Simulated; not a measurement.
# P2I6, PBE: a self-consistent calculation at fixed positions

Program: an electronic-structure code (development build), plane waves with its own PAW datasets. The cell is a known structure type with other elements put in, at an estimated volume. It was generated, and needn't be a real material.

## Input

Lengths are in Å, energies in eV and positions fractional. Keys for the starting density, mixing and convergence are left out.

```yaml
crystal:
  lattice:
    - [3.56028, 6.166584, 0.0]
    - [-3.56028, 6.166584, 0.0]
    - [0.0, -4.111056, 7.05865]
  atoms:
    - { symbol: P, position: [0.1985, 0.1985, 0.5955] }
    - { symbol: P, position: [0.8015, 0.8015, 0.4045] }
    - { symbol: I, position: [0.4307, 0.067, 0.2466] }
    - { symbol: I, position: [0.7489, 0.4307, 0.2466] }
    - { symbol: I, position: [0.067, 0.7489, 0.2466] }
    - { symbol: I, position: [0.5693, 0.933, 0.7534] }
    - { symbol: I, position: [0.2511, 0.5693, 0.7534] }
    - { symbol: I, position: [0.933, 0.2511, 0.7534] }
kpoints:
  mp_grid: { grid: [3, 3, 3], shift: [0.0, 0.0, 0.0] }
magnetization:
  spin_polarized: false
scf:
  occupations: { method: fermi_dirac }
  lower_state_search: "off"
hamiltonian:
  pseudopotentials: { kind: paw }
  xc: pbe
basis:
  ecutwfc: 420
```

## Result

- Free energy: -46589.2107 eV per cell, -5823.6513 eV per atom (its zero depends on the PAW datasets)
- Energy extrapolated to zero smearing: -46589.2107 eV per cell
- Valence electrons: 112
- k-points at the start of the run: 6
- Spin: not polarised

Electrons near each atom are the smooth valence density's integral over a sphere (radii in Å: P 1.39, I 1.40). The spheres may overlap, only waves up to 11 Å⁻¹ are summed, and the values aren't ionic charges.

| Atom | Electrons |
|---|---|
| P 1 | 4.25 |
| P 2 | 4.25 |
| I 3 | 15.06 |
| I 4 | 15.06 |
| I 5 | 15.06 |
| I 6 | 15.06 |
| I 7 | 15.06 |
| I 8 | 15.06 |

Long-wave Fourier components of the smooth valence density, as the integral over the cell of the density times exp(-iG·r), in electrons:

| h k l | d, Å | Re | Im |
|---|---|---|---|
| 0 0 1 | 7.059 | -4.77 | 0.00 |
| 1 1 -1 | 5.921 | 2.30 | 0.00 |
| 0 1 0 | 5.921 | 2.30 | 0.00 |
| 1 0 0 | 5.921 | 2.30 | 0.00 |
| 1 1 0 | 5.329 | -10.2 | 0.00 |
| 0 1 -1 | 5.329 | -10.2 | 0.00 |
| 1 0 -1 | 5.329 | -10.2 | 0.00 |
| 0 1 1 | 4.017 | 5.62 | 0.00 |
| 1 0 1 | 4.017 | 5.62 | 0.00 |
| 1 1 -2 | 4.017 | 5.62 | 0.00 |
| 1 2 -1 | 3.560 | -29.6 | 0.00 |
| 2 1 -1 | 3.560 | -29.6 | 0.00 |
| 1 -1 0 | 3.560 | -29.6 | 0.00 |
| 0 0 2 | 3.529 | -66.7 | 0.00 |

This state isn't known to be the ground state.
